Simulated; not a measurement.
# Zr2Se2Ge2, a composed functional: a self-consistent calculation at fixed positions

Program: an electronic-structure code (development build), plane waves with its own PAW datasets. The cell is disordered. It was generated, and needn't be a real material.

## Input

Lengths are in Å, energies in eV and positions fractional. Keys for the starting density, mixing and convergence are left out.

```yaml
crystal:
  lattice:
    - [5.604243, 0.260158, -0.543606]
    - [0.309425, 5.162293, -0.025247]
    - [-0.177751, 0.413053, 4.540938]
  atoms:
    - { symbol: Zr, position: [0.298497, 0.104424, 0.881412] }
    - { symbol: Zr, position: [0.677479, 0.877412, 0.458264] }
    - { symbol: Se, position: [0.995307, 0.247853, 0.318182] }
    - { symbol: Se, position: [0.422057, 0.423412, 0.40109] }
    - { symbol: Ge, position: [0.604968, 0.521283, 0.939975] }
    - { symbol: Ge, position: [0.047871, 0.699507, 0.113327] }
kpoints:
  mp_grid: { grid: [3, 4, 4], shift: [0.0, 0.0, 0.0] }
magnetization:
  spin_polarized: false
scf:
  occupations: { method: tetrahedron }
  lower_state_search: "off"
hamiltonian:
  pseudopotentials: { kind: paw }
  xc: { exchange: r2scan, correlation: pbe }
basis:
  ecutwfc: 500
```

## Result

- Free energy: -27948.2774 eV per cell, -4658.0462 eV per atom (its zero depends on the PAW datasets)
- Valence electrons: 84
- k-points at the start of the run: 26
- Spin: not polarised

Electrons near each atom are the smooth valence density's integral over a sphere (radii in Å: Zr 1.40, Se 1.40, Ge 1.40). The spheres may overlap, only waves up to 11 Å⁻¹ are summed, and the values aren't ionic charges.

| Atom | Electrons |
|---|---|
| Zr 1 | 9.88 |
| Zr 2 | 9.88 |
| Se 3 | 15.23 |
| Se 4 | 15.33 |
| Ge 5 | 12.96 |
| Ge 6 | 12.92 |

Long-wave Fourier components of the smooth valence density, as its integral over the cell times exp(-iG·r), in electrons:

| h k l | d, Å | Re | Im |
|---|---|---|---|
| 1 0 0 | 5.549 | -3.33 | -2.82 |
| 0 1 0 | 5.117 | -14.0 | -6.24 |
| 0 0 1 | 4.502 | 1.38 | -19.5 |
| 1 1 0 | 4.005 | 1.71 | -0.85 |
| 1 0 -1 | 3.765 | 6.11 | 12.3 |
| 0 1 1 | 3.558 | -8.29 | 17.3 |
| 1 -1 0 | 3.558 | 19.3 | -1.74 |
| 1 0 1 | 3.278 | 3.18 | -16.8 |
| 0 1 -1 | 3.227 | -0.17 | 4.27 |
| 1 -1 -1 | 3.035 | -17.5 | -26.1 |
| 1 1 -1 | 3.030 | -4.15 | -3.01 |
| 1 1 1 | 2.957 | 9.65 | -9.36 |
| 2 0 0 | 2.775 | 18.4 | -6.10 |
| 1 -1 1 | 2.598 | 5.36 | -20.4 |

This state isn't known to be the ground state.
